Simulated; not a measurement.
# As2Au3Cs, PBE: a self-consistent calculation at fixed positions

Program: an electronic-structure code (development build), plane waves with its own PAW datasets. The cell is a known structure type with other elements put in, at an estimated volume. It was generated, and needn't be a real material.

## Input

Lengths are in Å, energies in eV and positions fractional. Keys for the starting density, mixing and convergence are left out.

```yaml
crystal:
  lattice:
    - [6.229951, 0.0, 0.0]
    - [-3.114975, 5.3953, 0.0]
    - [0.0, 0.0, 5.162696]
  atoms:
    - { symbol: As, position: [0.6667, 0.3333, 0.3121] }
    - { symbol: As, position: [0.3333, 0.6667, 0.6879] }
    - { symbol: Au, position: [0.5, 0.0, 0.0] }
    - { symbol: Au, position: [0.0, 0.5, 0.0] }
    - { symbol: Au, position: [0.5, 0.5, 0.0] }
    - { symbol: Cs, position: [0.0, 0.0, 0.5] }
kpoints:
  mp_grid: { grid: [4, 4, 4], shift: [0.0, 0.0, 0.5] }
magnetization:
  spin_polarized: false
scf:
  occupations: { method: fermi_dirac }
  lower_state_search: "off"
hamiltonian:
  pseudopotentials: { kind: paw }
  xc: pbe
basis:
  ecutwfc: 420
```

## Result

- Free energy: -54831.2463 eV per cell, -9138.5410 eV per atom (its zero depends on the PAW datasets)
- Energy extrapolated to zero smearing: -54831.1575 eV per cell
- Valence electrons: 96
- k-points at the start of the run: 20
- Spin: not polarised

Electrons near each atom are the smooth valence density's integral over a sphere (radii in Å: As 1.40, Au 1.40, Cs 1.40). The spheres may overlap, only waves up to 11 Å⁻¹ are summed, and the values aren't ionic charges.

| Atom | Electrons |
|---|---|
| As 1 | 14.23 |
| As 2 | 14.23 |
| Au 3 | 17.90 |
| Au 4 | 17.90 |
| Au 5 | 17.90 |
| Cs 6 | 6.70 |

Long-wave Fourier components of the smooth valence density, as its integral over the cell times exp(-iG·r), in electrons:

| h k l | d, Å | Re | Im |
|---|---|---|---|
| 0 1 0 | 5.395 | -23.1 | 0.00 |
| 1 0 0 | 5.395 | -23.1 | 0.00 |
| 1 -1 0 | 5.395 | -23.1 | 0.00 |
| 0 0 1 | 5.163 | 32.1 | 0.00 |
| 0 1 1 | 3.730 | -31.8 | 0.00 |
| 0 1 -1 | 3.730 | 4.45 | 0.00 |
| 1 0 1 | 3.730 | 4.45 | 0.00 |
| 1 0 -1 | 3.730 | -31.8 | 0.00 |
| 1 -1 1 | 3.730 | -31.8 | 0.00 |
| 1 -1 -1 | 3.730 | 4.45 | 0.00 |
| 1 1 0 | 3.115 | 11.6 | 0.00 |
| 1 -2 0 | 3.115 | 11.6 | 0.00 |
| 2 -1 0 | 3.115 | 11.6 | 0.00 |
| 0 2 0 | 2.698 | 24.7 | 0.00 |

This state isn't known to be the ground state.
